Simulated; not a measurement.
# Nb2S2P, r2SCAN0: a self-consistent calculation at fixed positions

Program: an electronic-structure code (development build), plane waves with its own PAW datasets. The cell is a known structure type with other elements put in, at an estimated volume. It was generated, and needn't be a real material.

## Input

Lengths are in Å, energies in eV and positions fractional. Keys for the starting density, mixing and convergence are left out.

```yaml
crystal:
  lattice:
    - [1.726781, 2.990865, 0.0]
    - [-1.726781, 2.990865, 0.0]
    - [0.0, -1.99391, 8.953871]
  atoms:
    - { symbol: Nb, position: [0.374, 0.374, 0.122] }
    - { symbol: Nb, position: [0.626, 0.626, 0.878] }
    - { symbol: S, position: [0.23, 0.23, 0.69] }
    - { symbol: S, position: [0.77, 0.77, 0.31] }
    - { symbol: P, position: [0.0, 0.0, 0.0] }
kpoints:
  mp_grid: { grid: [4, 4, 1], shift: [0, 0, 0] }
magnetization:
  spin_polarized: false
scf:
  occupations: { method: gaussian, width: 0.0672 }
hamiltonian:
  pseudopotentials: { kind: paw }
  xc: r2scan0
basis:
  ecutwfc: 500
```

## Result

The hybrid ran on the mesh above. Its free energy and density were then corrected to a 6×6×2 mesh, by adding the change that an r2SCAN run showed between the two meshes.

- Free energy: -11698.4937 eV per cell, -2339.6987 eV per atom (its zero depends on the PAW datasets)
- Valence electrons: 43
- k-points at the start of the run: 7
- Spin: not polarised

Electrons near each atom are the smooth valence density's integral over a sphere (radii in Å: Nb 1.40, S 1.32, P 1.39). The spheres may overlap, only waves up to 11 Å⁻¹ are summed, and the values aren't ionic charges.

| Atom | Electrons |
|---|---|
| Nb 1 | 11.82 |
| Nb 2 | 11.82 |
| S 3 | 5.27 |
| S 4 | 5.27 |
| P 5 | 6.27 |

Long-wave Fourier components of the smooth valence density, as its integral over the cell times exp(-iG·r), in electrons:

| h k l | d, Å | Re | Im |
|---|---|---|---|
| 0 0 1 | 8.954 | 17.5 | 0.00 |
| 0 0 2 | 4.477 | -2.01 | 0.00 |
| 0 0 3 | 2.985 | -2.30 | 0.00 |
| 0 1 0 | 2.973 | -6.94 | 0.00 |
| 1 0 0 | 2.973 | -6.94 | 0.00 |
| 1 1 -1 | 2.973 | -6.94 | 0.00 |
| 0 1 -1 | 2.919 | -3.28 | 0.00 |
| 1 0 -1 | 2.919 | -3.28 | 0.00 |
| 1 1 0 | 2.919 | -3.28 | 0.00 |
| 0 1 1 | 2.732 | -6.72 | 0.00 |
| 1 0 1 | 2.732 | -6.72 | 0.00 |
| 1 1 -2 | 2.732 | -6.71 | 0.00 |
| 0 1 -2 | 2.613 | 11.3 | 0.00 |
| 1 0 -2 | 2.613 | 11.3 | 0.00 |

This state isn't known to be the ground state.
